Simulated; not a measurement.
# Ni2Hg2, PBE: a self-consistent calculation at fixed positions

Program: an electronic-structure code (development build), plane waves with its own PAW datasets. The cell is strained, with displaced atoms. It was generated, and needn't be a real material.

## Input

Lengths are in Å, energies in eV and positions fractional. Keys for the starting density, mixing and convergence are left out.

```yaml
crystal:
  lattice:
    - [4.161833, 0.001324, 4.1e-05]
    - [0.001324, 4.157173, -0.000484]
    - [3.1e-05, -0.00036, 3.095176]
  atoms:
    - { symbol: Ni, position: [0.973324, 0.523546, 0.471383] }
    - { symbol: Ni, position: [0.52218, 0.017901, 0.458667] }
    - { symbol: Hg, position: [0.01742, 0.023388, 0.991392] }
    - { symbol: Hg, position: [0.5231, 0.495122, 0.029877] }
kpoints:
  mp_grid: { grid: [4, 4, 6], shift: [0.5, 0.0, 0.5] }
magnetization:
  spin_polarized: false
scf:
  occupations: { method: gaussian, width: 0.2797 }
  lower_state_search: "off"
hamiltonian:
  pseudopotentials: { kind: paw }
  xc: pbe
basis:
  ecutwfc: 420
```

## Result

- Free energy: -39304.2974 eV per cell, -9826.0744 eV per atom (its zero depends on the PAW datasets)
- Energy extrapolated to zero smearing: -39304.2482 eV per cell
- Valence electrons: 76
- k-points at the start of the run: 48
- Spin: not polarised

Electrons near each atom are the smooth valence density's integral over a sphere (radii in Å: Ni 1.38, Hg 1.40). The spheres may overlap, only waves up to 11 Å⁻¹ are summed, and the values aren't ionic charges.

| Atom | Electrons |
|---|---|
| Ni 1 | 18.00 |
| Ni 2 | 17.97 |
| Hg 3 | 19.06 |
| Hg 4 | 19.08 |

Long-wave Fourier components of the smooth valence density, as its integral over the cell times exp(-iG·r), in electrons:

| h k l | d, Å | Re | Im |
|---|---|---|---|
| 1 0 0 | 4.162 | 0.00 | 5.28 |
| 0 1 0 | 4.157 | -0.09 | -2.18 |
| 0 0 1 | 3.095 | -1.68 | -7.77 |
| 1 1 0 | 2.942 | -2.56 | -1.42 |
| 1 -1 0 | 2.940 | -2.04 | -5.54 |
| 1 0 1 | 2.484 | 1.21 | 0.10 |
| 1 0 -1 | 2.484 | -1.10 | -6.77 |
| 0 1 -1 | 2.483 | 0.23 | -3.80 |
| 0 1 1 | 2.482 | 0.21 | -0.74 |
| 1 1 -1 | 2.133 | 37.1 | -9.15 |
| 1 1 1 | 2.132 | 38.3 | -1.95 |
| 1 -1 1 | 2.132 | 36.9 | 5.57 |
| 1 -1 -1 | 2.132 | 38.6 | -1.67 |
| 2 0 0 | 2.081 | 36.5 | -3.54 |

This state isn't known to be the ground state.
